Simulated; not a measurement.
# Cs2Cu2Ag2Cl2, PBE: a self-consistent calculation at fixed positions

Program: an electronic-structure code (development build), plane waves with its own PAW datasets. The cell is a known structure type with other elements put in, then strained and with its atoms displaced. It was generated, and needn't be a real material.

## Input

Lengths are in Å, energies in eV and positions fractional. Keys for the starting density, mixing and convergence are left out.

```yaml
crystal:
  lattice:
    - [4.547029, 0.013076, 0.042026]
    - [2.252319, -7.128879, -0.1052]
    - [-0.066446, -0.123113, -7.251881]
  atoms:
    - { symbol: Cs, position: [0.41081, 0.194179, 0.264556] }
    - { symbol: Cs, position: [0.612947, 0.787353, 0.755258] }
    - { symbol: Cu, position: [0.294695, 0.390309, 0.752648] }
    - { symbol: Cu, position: [0.679001, 0.595861, 0.234677] }
    - { symbol: Ag, position: [0.918018, 0.217068, 0.753731] }
    - { symbol: Ag, position: [0.113659, 0.758853, 0.247585] }
    - { symbol: Cl, position: [0.036855, 0.007836, 0.499364] }
    - { symbol: Cl, position: [0.019535, 0.024753, 0.012281] }
kpoints:
  mp_grid: { grid: [4, 3, 3], shift: [0.5, 0.5, 0.5] }
magnetization:
  spin_polarized: false
scf:
  occupations: { method: methfessel_paxton, width: 0.0265 }
  lower_state_search: "off"
hamiltonian:
  pseudopotentials: { kind: paw }
  xc: pbe
total_charge: 1
basis:
  ecutwfc: 420
```

## Result

- Free energy: -41939.3676 eV per cell, -5242.4209 eV per atom (its zero depends on the PAW datasets)
- Energy extrapolated to zero smearing: -41939.3672 eV per cell
- Valence electrons: 107
- k-points at the start of the run: 18
- Spin: not polarised

Electrons near each atom are the smooth valence density's integral over a sphere (radii in Å: Cs 1.40, Cu 1.40, Ag 1.40, Cl 1.28). The spheres may overlap, only waves up to 11 Å⁻¹ are summed, and the values aren't ionic charges.

| Atom | Electrons |
|---|---|
| Cs 1 | 6.71 |
| Cs 2 | 6.69 |
| Cu 3 | 18.11 |
| Cu 4 | 18.12 |
| Ag 5 | 18.12 |
| Ag 6 | 17.98 |
| Cl 7 | 6.28 |
| Cl 8 | 6.31 |

Long-wave Fourier components of the smooth valence density, as its integral over the cell times exp(-iG·r), in electrons:

| h k l | d, Å | Re | Im |
|---|---|---|---|
| 0 0 1 | 7.248 | 2.26 | -0.47 |
| 0 1 0 | 7.132 | -7.59 | -1.94 |
| 0 1 1 | 5.174 | 39.7 | 2.93 |
| 0 1 -1 | 4.998 | -43.0 | -1.44 |
| 1 0 0 | 4.338 | 15.0 | -4.68 |
| 1 1 0 | 4.325 | 13.2 | -4.32 |
| 1 0 -1 | 3.769 | -7.69 | -2.17 |
| 1 1 -1 | 3.725 | 4.09 | 3.15 |
| 1 1 1 | 3.703 | -3.73 | -6.45 |
| 1 0 1 | 3.678 | 7.85 | 5.99 |
| 0 0 2 | 3.624 | -58.8 | -1.87 |
| 0 2 0 | 3.566 | -16.6 | -5.91 |
| 1 -1 0 | 3.295 | 23.6 | 2.28 |
| 1 2 0 | 3.277 | 16.6 | 0.37 |

This state isn't known to be the ground state.
